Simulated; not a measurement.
# Bi4Pt6S4, r2SCAN: a self-consistent calculation at fixed positions

Program: an electronic-structure code (development build), plane waves with its own PAW datasets. The cell matches entry 7128637 of the Crystallography Open Database, at 0.988 times its volume per atom.

## Input

Lengths are in Å, energies in eV and positions fractional. Keys for the starting density, mixing and convergence are left out.

```yaml
crystal:
  lattice:
    - [-4.188333, 4.188333, 4.188333]
    - [4.188333, -4.188333, 4.188333]
    - [4.188333, 4.188333, -4.188333]
  atoms:
    - { symbol: Bi, position: [0.5, 0.0, 0.4864] }
    - { symbol: Bi, position: [0.0136, 0.0136, 0.0136] }
    - { symbol: Bi, position: [0.0, 0.4864, 0.5] }
    - { symbol: Bi, position: [0.4864, 0.5, 0.0] }
    - { symbol: Pt, position: [0.25, 0.5367, 0.2867] }
    - { symbol: Pt, position: [0.75, 0.9633, 0.2133] }
    - { symbol: Pt, position: [0.2867, 0.25, 0.5367] }
    - { symbol: Pt, position: [0.2133, 0.75, 0.9633] }
    - { symbol: Pt, position: [0.5367, 0.2867, 0.25] }
    - { symbol: Pt, position: [0.9633, 0.2133, 0.75] }
    - { symbol: S, position: [0.9484, 0.5, 0.0] }
    - { symbol: S, position: [0.0, 0.9484, 0.5] }
    - { symbol: S, position: [0.5516, 0.5516, 0.5516] }
    - { symbol: S, position: [0.5, 0.0, 0.9484] }
kpoints:
  mp_grid: { grid: [3, 3, 3], shift: [0.0, 0.0, 0.0] }
magnetization:
  spin_polarized: false
scf:
  occupations: { method: gaussian, width: 0.2461 }
  lower_state_search: "off"
hamiltonian:
  pseudopotentials: { kind: paw }
  xc: r2scan
basis:
  ecutwfc: 500
```

## Result

- Free energy: -128493.3910 eV per cell, -9178.0994 eV per atom (its zero depends on the PAW datasets)
- Energy extrapolated to zero smearing: -128493.3420 eV per cell
- Valence electrons: 192
- k-points at the start of the run: 4
- Spin: not polarised

Electrons near each atom are the smooth valence density's integral over a sphere (radii in Å: Bi 1.40, Pt 1.40, S 1.32). The spheres may overlap, only waves up to 11 Å⁻¹ are summed, and the values aren't ionic charges.

| Atom | Electrons |
|---|---|
| Bi 1 | 12.79 |
| Bi 2 | 12.79 |
| Bi 3 | 12.79 |
| Bi 4 | 12.79 |
| Pt 5 | 17.20 |
| Pt 6 | 17.20 |
| Pt 7 | 17.20 |
| Pt 8 | 17.20 |
| Pt 9 | 17.20 |
| Pt 10 | 17.20 |
| S 11 | 5.59 |
| S 12 | 5.59 |
| S 13 | 5.59 |
| S 14 | 5.59 |

Long-wave Fourier components of the smooth valence density, as its integral over the cell times exp(-iG·r), in electrons:

| h k l | d, Å | Re | Im |
|---|---|---|---|
| 0 0 1 | 5.923 | 0.00 | -22.3 |
| 0 1 0 | 5.923 | 0.00 | -22.3 |
| 0 1 -1 | 5.923 | 0.00 | 22.3 |
| 1 0 0 | 5.923 | 0.00 | -22.3 |
| 1 0 -1 | 5.923 | 0.00 | -22.3 |
| 1 -1 0 | 5.923 | 0.00 | 22.3 |
| 1 1 -1 | 4.188 | 2.13 | 0.00 |
| 1 -1 1 | 4.188 | 2.13 | 0.00 |
| 1 -1 -1 | 4.188 | 2.13 | 0.00 |
| 2 -1 -1 | 3.420 | -10.1 | 25.8 |
| 0 1 1 | 3.420 | 10.1 | 25.8 |
| 0 1 -2 | 3.420 | 10.1 | 25.8 |
| 1 0 1 | 3.420 | 10.1 | 25.8 |
| 1 0 -2 | 3.420 | -10.1 | -25.8 |

This state isn't known to be the ground state.
